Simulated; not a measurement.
# Mg3La, PBEsol: a self-consistent calculation at fixed positions

Program: an electronic-structure code (development build), plane waves with its own PAW datasets. The cell is a known structure type with other elements put in, at an estimated volume. It was generated, and needn't be a real material.

## Input

Lengths are in Å, energies in eV and positions fractional. Keys for the starting density, mixing and convergence are left out.

```yaml
crystal:
  lattice:
    - [0.0, 3.78552, 3.78552]
    - [3.78552, 0.0, 3.78552]
    - [3.78552, 3.78552, 0.0]
  atoms:
    - { symbol: Mg, position: [0.25, 0.25, 0.25] }
    - { symbol: Mg, position: [0.75, 0.75, 0.75] }
    - { symbol: Mg, position: [0.5, 0.5, 0.5] }
    - { symbol: La, position: [0.0, 0.0, 0.0] }
kpoints:
  mp_grid: { grid: [4, 4, 4], shift: [0.0, 0.0, 0.0] }
magnetization:
  spin_polarized: false
scf:
  occupations: { method: fermi_dirac }
  lower_state_search: "off"
hamiltonian:
  pseudopotentials: { kind: paw }
  xc: pbesol
basis:
  ecutwfc: 420
```

## Result

- Free energy: -11897.9279 eV per cell, -2974.4820 eV per atom (its zero depends on the PAW datasets)
- Energy extrapolated to zero smearing: -11897.9011 eV per cell
- Valence electrons: 41
- k-points at the start of the run: 8
- Spin: not polarised

Electrons near each atom are the smooth valence density's integral over a sphere (radii in Å: Mg 1.40, La 1.40). The spheres may overlap, only waves up to 11 Å⁻¹ are summed, and the values aren't ionic charges.

| Atom | Electrons |
|---|---|
| Mg 1 | 8.90 |
| Mg 2 | 8.90 |
| Mg 3 | 8.80 |
| La 4 | 8.24 |

Long-wave Fourier components of the smooth valence density, as its integral over the cell times exp(-iG·r), in electrons:

| h k l | d, Å | Re | Im |
|---|---|---|---|
| 0 0 1 | 4.371 | -1.74 | 0.00 |
| 0 1 0 | 4.371 | -1.74 | 0.00 |
| 1 0 0 | 4.371 | -1.74 | 0.00 |
| 1 1 1 | 4.371 | -1.74 | 0.00 |
| 0 1 1 | 3.785 | -2.29 | 0.00 |
| 1 0 1 | 3.785 | -2.29 | 0.00 |
| 1 1 0 | 3.785 | -2.29 | 0.00 |
| 0 1 -1 | 2.677 | 23.2 | 0.00 |
| 1 0 -1 | 2.677 | 23.2 | 0.00 |
| 1 1 2 | 2.677 | 23.2 | 0.00 |
| 1 2 1 | 2.677 | 23.2 | 0.00 |
| 1 -1 0 | 2.677 | 23.2 | 0.00 |
| 2 1 1 | 2.677 | 23.2 | 0.00 |
| 0 1 2 | 2.283 | -3.94 | 0.00 |

This state isn't known to be the ground state.
